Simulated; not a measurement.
# ThCo5, r2SCAN: a self-consistent calculation at fixed positions

Program: an electronic-structure code (development build), plane waves with its own PAW datasets. The cell is a known structure type with other elements put in, at an estimated volume. It was generated, and needn't be a real material.

## Input

Lengths are in Å, energies in eV and positions fractional. Keys for the starting density, mixing and convergence are left out.

```yaml
crystal:
  lattice:
    - [2.488563, 4.310318, 0.0]
    - [-2.488563, 4.310318, 0.0]
    - [0.0, 0.0, 3.9481]
  atoms:
    - { symbol: Th, position: [0.0, 0.0, 0.0] }
    - { symbol: Co, position: [0.5, 0.5, 0.5] }
    - { symbol: Co, position: [0.5, 0.0, 0.5] }
    - { symbol: Co, position: [0.0, 0.5, 0.5] }
    - { symbol: Co, position: [0.3333, 0.3334, 0.0] }
    - { symbol: Co, position: [0.6666, 0.6667, 0.0] }
kpoints:
  mp_grid: { grid: [4, 4, 5], shift: [0.0, 0.0, 0.5] }
magnetization:
  spin_polarized: false
scf:
  occupations: { method: cold, width: 0.032 }
  lower_state_search: "off"
hamiltonian:
  pseudopotentials: { kind: paw }
  xc: r2scan
basis:
  ecutwfc: 500
```

## Result

- Free energy: -38900.9940 eV per cell, -6483.4990 eV per atom (its zero depends on the PAW datasets)
- Energy extrapolated to zero smearing: -38900.9940 eV per cell
- Valence electrons: 97
- k-points at the start of the run: 21
- Spin: not polarised

Electrons near each atom are the smooth valence density's integral over a sphere (radii in Å: Th 1.40, Co 1.39). The spheres may overlap, only waves up to 11 Å⁻¹ are summed, and the values aren't ionic charges.

| Atom | Electrons |
|---|---|
| Th 1 | 8.65 |
| Co 2 | 17.00 |
| Co 3 | 16.99 |
| Co 4 | 16.99 |
| Co 5 | 17.01 |
| Co 6 | 17.01 |

Long-wave Fourier components of the smooth valence density, as its integral over the cell times exp(-iG·r), in electrons:

| h k l | d, Å | Re | Im |
|---|---|---|---|
| 1 1 0 | 4.310 | -22.5 | 0.00 |
| 0 1 0 | 4.310 | -22.5 | 0.00 |
| 1 0 0 | 4.310 | -22.5 | 0.00 |
| 0 0 1 | 3.948 | -8.07 | 0.00 |
| 1 1 1 | 2.911 | 3.57 | 0.00 |
| 1 1 -1 | 2.911 | 3.57 | 0.00 |
| 0 1 1 | 2.911 | 3.56 | 0.00 |
| 0 1 -1 | 2.911 | 3.56 | 0.00 |
| 1 0 1 | 2.911 | 3.56 | 0.00 |
| 1 0 -1 | 2.911 | 3.56 | 0.00 |
| 1 2 0 | 2.489 | 13.6 | -0.01 |
| 2 1 0 | 2.489 | 13.6 | 0.01 |
| 1 -1 0 | 2.489 | 13.6 | 0.01 |
| 2 2 0 | 2.155 | 21.7 | 0.00 |

This state isn't known to be the ground state.
